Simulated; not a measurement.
# Br4, r2SCAN: a self-consistent calculation at fixed positions

Program: an electronic-structure code (development build), plane waves with its own PAW datasets. The cell is a known structure type with other elements put in, at an estimated volume. It was generated, and needn't be a real material.

## Input

Lengths are in Å, energies in eV and positions fractional. Keys for the starting density, mixing and convergence are left out.

```yaml
crystal:
  lattice:
    - [3.211894, 2.297294, 0.0]
    - [3.211894, -2.297294, 0.0]
    - [0.0, 0.0, -8.523203]
  atoms:
    - { symbol: Br, position: [0.1237, 0.8763, 0.8975] }
    - { symbol: Br, position: [0.3763, 0.6237, 0.3975] }
    - { symbol: Br, position: [0.8763, 0.1237, 0.1025] }
    - { symbol: Br, position: [0.6237, 0.3763, 0.6025] }
kpoints:
  mp_grid: { grid: [5, 5, 2], shift: [0.5, 0.5, 0.0] }
magnetization:
  spin_polarized: false
scf:
  occupations: { method: fermi_dirac, width: 0.0578 }
  lower_state_search: "off"
hamiltonian:
  pseudopotentials: { kind: paw }
  xc: r2scan
basis:
  ecutwfc: 500
```

## Result

- Free energy: -11170.3025 eV per cell, -2792.5756 eV per atom (its zero depends on the PAW datasets)
- Energy extrapolated to zero smearing: -11170.3025 eV per cell
- Valence electrons: 28
- k-points at the start of the run: 18
- Spin: not polarised

Electrons near each atom are the smooth valence density's integral over a sphere (radii in Å: Br 1.40). The spheres may overlap, only waves up to 11 Å⁻¹ are summed, and the values aren't ionic charges.

| Atom | Electrons |
|---|---|
| Br 1 | 6.28 |
| Br 2 | 6.28 |
| Br 3 | 6.28 |
| Br 4 | 6.28 |

Long-wave Fourier components of the smooth valence density, as its integral over the cell times exp(-iG·r), in electrons:

| h k l | d, Å | Re | Im |
|---|---|---|---|
| 0 0 2 | 4.262 | 4.98 | 0.00 |
| 0 1 1 | 3.422 | 7.77 | 0.00 |
| 0 1 -1 | 3.422 | 7.77 | 0.00 |
| 1 0 1 | 3.422 | 7.77 | 0.00 |
| 1 0 -1 | 3.422 | 7.77 | 0.00 |
| 1 1 0 | 3.212 | 12.2 | 0.00 |
| 0 1 2 | 2.810 | -6.70 | 0.00 |
| 0 1 -2 | 2.810 | 6.70 | 0.00 |
| 1 0 2 | 2.810 | 6.70 | 0.00 |
| 1 0 -2 | 2.810 | -6.70 | 0.00 |
| 1 1 2 | 2.565 | 2.32 | 0.00 |
| 1 1 -2 | 2.565 | 2.32 | 0.00 |
| 1 -1 0 | 2.297 | 0.26 | 0.00 |
| 0 1 3 | 2.262 | -1.78 | 0.00 |

This state isn't known to be the ground state.
